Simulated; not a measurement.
# Tl4Cd4Ba2, a composed functional: a self-consistent calculation at fixed positions

Program: an electronic-structure code (development build), plane waves with its own PAW datasets. The cell is a known structure type with other elements put in, then strained and with its atoms displaced. It was generated, and needn't be a real material.

## Input

Lengths are in Å, energies in eV and positions fractional. Keys for the starting density, mixing and convergence are left out.

```yaml
crystal:
  lattice:
    - [4.920367, 0.067155, 0.024703]
    - [0.067155, 4.909359, -0.0266]
    - [0.059676, -0.064261, 11.598193]
  atoms:
    - { symbol: Tl, position: [0.99755, 0.496583, 0.862736] }
    - { symbol: Tl, position: [0.504162, 0.001182, 0.145382] }
    - { symbol: Cd, position: [0.003288, 0.522469, 0.605237] }
    - { symbol: Cd, position: [0.49959, 0.00772, 0.384304] }
    - { symbol: Ba, position: [0.971738, 0.492948, 0.246171] }
    - { symbol: Ba, position: [0.517363, 0.002136, 0.753607] }
    - { symbol: Tl, position: [0.999206, 0.988941, 0.505753] }
    - { symbol: Tl, position: [0.504458, 0.519481, 0.494801] }
    - { symbol: Cd, position: [0.016282, 0.987645, 0.997981] }
    - { symbol: Cd, position: [0.502192, 0.47873, 0.000702] }
kpoints:
  mp_grid: { grid: [4, 4, 2], shift: [0.0, 0.0, 0.0] }
magnetization:
  spin_polarized: false
scf:
  occupations: { method: fermi_dirac, width: 0.1106 }
  lower_state_search: "off"
hamiltonian:
  pseudopotentials: { kind: paw }
  xc: { exchange: { rpw86: 0.38, pbe: 0.62 }, correlation: pbe }
basis:
  ecutwfc: 420
```

## Result

- Free energy: -90934.4692 eV per cell, -9093.4469 eV per atom (its zero depends on the PAW datasets)
- Energy extrapolated to zero smearing: -90934.3761 eV per cell
- Valence electrons: 152
- k-points at the start of the run: 20
- Spin: not polarised

Electrons near each atom are the smooth valence density's integral over a sphere (radii in Å: Tl 1.40, Cd 1.40, Ba 1.40). The spheres may overlap, only waves up to 11 Å⁻¹ are summed, and the values aren't ionic charges.

| Atom | Electrons |
|---|---|
| Tl 1 | 11.40 |
| Tl 2 | 11.41 |
| Cd 3 | 18.95 |
| Cd 4 | 18.93 |
| Ba 5 | 7.37 |
| Ba 6 | 7.36 |
| Tl 7 | 11.48 |
| Tl 8 | 11.47 |
| Cd 9 | 18.76 |
| Cd 10 | 18.77 |

Long-wave Fourier components of the smooth valence density, as its integral over the cell times exp(-iG·r), in electrons:

| h k l | d, Å | Re | Im |
|---|---|---|---|
| 0 0 1 | 11.597 | 0.31 | -1.18 |
| 0 0 2 | 5.799 | 44.7 | 0.85 |
| 1 0 0 | 4.919 | -0.14 | 0.67 |
| 0 1 0 | 4.908 | 0.30 | 1.88 |
| 1 0 1 | 4.545 | 0.31 | 24.3 |
| 0 1 -1 | 4.538 | 2.30 | 19.1 |
| 1 0 -1 | 4.511 | -1.09 | -26.6 |
| 0 1 1 | 4.502 | -1.81 | -27.5 |
| 0 0 3 | 3.866 | 12.8 | 3.15 |
| 1 0 2 | 3.770 | 2.65 | -17.1 |
| 0 1 -2 | 3.767 | -5.54 | -11.5 |
| 1 0 -2 | 3.732 | 2.90 | 11.9 |
| 0 1 2 | 3.726 | 0.22 | 14.6 |
| 1 1 0 | 3.523 | -8.51 | 3.41 |

This state isn't known to be the ground state.
